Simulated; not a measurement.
# Ir4Er4Si4, PBE: a self-consistent calculation at fixed positions

Program: an electronic-structure code (development build), plane waves with its own PAW datasets. The cell matches entry 1535244 of the Crystallography Open Database, at 0.982 times its volume per atom.

## Input

Lengths are in Å, energies in eV and positions fractional. Keys for the starting density, mixing and convergence are left out.

```yaml
crystal:
  lattice:
    - [6.692615, 0.0, 0.0]
    - [0.0, 4.135428, 0.0]
    - [0.0, 0.0, 7.403221]
  atoms:
    - { symbol: Ir, position: [0.34306, 0.25, 0.436] }
    - { symbol: Ir, position: [0.15694, 0.75, 0.936] }
    - { symbol: Ir, position: [0.84306, 0.25, 0.064] }
    - { symbol: Ir, position: [0.65694, 0.75, 0.564] }
    - { symbol: Er, position: [0.99364, 0.25, 0.68644] }
    - { symbol: Er, position: [0.50636, 0.75, 0.18644] }
    - { symbol: Er, position: [0.49364, 0.25, 0.81356] }
    - { symbol: Er, position: [0.00636, 0.75, 0.31356] }
    - { symbol: Si, position: [0.2053, 0.25, 0.1129] }
    - { symbol: Si, position: [0.2947, 0.75, 0.6129] }
    - { symbol: Si, position: [0.7053, 0.25, 0.3871] }
    - { symbol: Si, position: [0.7947, 0.75, 0.8871] }
kpoints:
  mp_grid: { grid: [3, 4, 3], shift: [0.0, 0.0, 0.5] }
magnetization:
  spin_polarized: false
scf:
  occupations: { method: fermi_dirac }
  lower_state_search: "off"
hamiltonian:
  pseudopotentials: { kind: paw }
  xc: pbe
basis:
  ecutwfc: 420
```

## Result

- Free energy: -98639.8390 eV per cell, -8219.9866 eV per atom (its zero depends on the PAW datasets)
- Energy extrapolated to zero smearing: -98638.7610 eV per cell
- Valence electrons: 172
- k-points at the start of the run: 12
- Spin: not polarised

Electrons near each atom are the smooth valence density's integral over a sphere (radii in Å: Ir 1.40, Er 1.40, Si 1.40). The spheres may overlap, only waves up to 11 Å⁻¹ are summed, and the values aren't ionic charges.

| Atom | Electrons |
|---|---|
| Ir 1 | 16.18 |
| Ir 2 | 16.18 |
| Ir 3 | 16.18 |
| Ir 4 | 16.18 |
| Er 5 | 20.19 |
| Er 6 | 20.19 |
| Er 7 | 20.19 |
| Er 8 | 20.19 |
| Si 9 | 3.81 |
| Si 10 | 3.81 |
| Si 11 | 3.81 |
| Si 12 | 3.81 |

Long-wave Fourier components of the smooth valence density, as its integral over the cell times exp(-iG·r), in electrons:

| h k l | d, Å | Re | Im |
|---|---|---|---|
| 1 0 1 | 4.965 | 1.60 | 0.00 |
| 1 0 -1 | 4.965 | 1.60 | 0.00 |
| 0 0 2 | 3.702 | -11.9 | 0.00 |
| 0 1 1 | 3.610 | 37.1 | 0.00 |
| 0 1 -1 | 3.610 | -37.1 | 0.00 |
| 2 0 0 | 3.346 | 39.8 | 0.00 |
| 1 0 2 | 3.239 | 22.4 | 0.00 |
| 1 0 -2 | 3.239 | -22.4 | 0.00 |
| 1 1 1 | 3.178 | 27.7 | 0.00 |
| 1 1 -1 | 3.178 | 27.7 | 0.00 |
| 1 -1 1 | 3.178 | -27.7 | 0.00 |
| 1 -1 -1 | 3.178 | -27.7 | 0.00 |
| 2 0 1 | 3.049 | 8.64 | 0.00 |
| 2 0 -1 | 3.049 | -8.64 | 0.00 |

This state isn't known to be the ground state.
